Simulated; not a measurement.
# Pr3InN, r2SCAN: a self-consistent calculation at fixed positions

Program: an electronic-structure code (development build), plane waves with its own PAW datasets. The cell is a slab in vacuum. It was generated, and needn't be a real material.

## Input

Lengths are in Å, energies in eV and positions fractional. Keys for the starting density, mixing and convergence are left out.

```yaml
crystal:
  lattice:
    - [5.062281, 0.0, 0.0]
    - [0.025825, -5.071474, 0.0]
    - [0.0, 0.0, 17.252117]
  atoms:
    - { symbol: Pr, position: [0.498167, 0.015908, 0.058566] }
    - { symbol: Pr, position: [0.00798, 0.480979, 0.05524] }
    - { symbol: Pr, position: [0.484958, 0.516608, 0.224135] }
    - { symbol: In, position: [0.958384, 0.015451, 0.207279] }
    - { symbol: "N", position: [0.482158, 0.491652, 0.077115] }
kpoints:
  mp_grid: { grid: [4, 4, 1], shift: [0.5, 0.5, 0.0] }
magnetization:
  spin_polarized: false
scf:
  occupations: { method: gaussian, width: 0.2041 }
hamiltonian:
  pseudopotentials: { kind: paw }
  xc: r2scan
basis:
  ecutwfc: 500
```

## Result

- Free energy: -26839.8453 eV per cell, -5367.9691 eV per atom (its zero depends on the PAW datasets)
- Energy extrapolated to zero smearing: -26839.4449 eV per cell
- Valence electrons: 57
- k-points at the start of the run: 8
- Spin: not polarised

Electrons near each atom are the smooth valence density's integral over a sphere (radii in Å: Pr 1.40, In 1.40, N 1.02). The spheres may overlap, only waves up to 11 Å⁻¹ are summed, and the values aren't ionic charges.

| Atom | Electrons |
|---|---|
| Pr 1 | 10.40 |
| Pr 2 | 10.40 |
| Pr 3 | 10.30 |
| In 4 | 11.42 |
| N 5 | 4.74 |

Long-wave Fourier components of the smooth valence density, as its integral over the cell times exp(-iG·r), in electrons:

| h k l | d, Å | Re | Im |
|---|---|---|---|
| 0 0 1 | 17.252 | 33.4 | -35.9 |
| 0 0 2 | 8.626 | -1.26 | -29.1 |
| 0 0 3 | 5.751 | -2.87 | -5.80 |
| 0 1 0 | 5.072 | -2.83 | -2.36 |
| 1 0 0 | 5.062 | -3.16 | 0.81 |
| 0 1 1 | 4.866 | -3.56 | -1.59 |
| 0 1 -1 | 4.866 | -1.80 | -2.77 |
| 1 0 1 | 4.857 | -1.28 | 0.82 |
| 1 0 -1 | 4.857 | -4.01 | -1.65 |
| 0 1 2 | 4.372 | -4.92 | -0.43 |
| 0 1 -2 | 4.372 | -1.67 | -2.59 |
| 1 0 2 | 4.366 | -2.29 | -0.42 |
| 1 0 -2 | 4.366 | -2.90 | -3.90 |
| 0 0 4 | 4.313 | 11.9 | -6.77 |

This state isn't known to be the ground state.
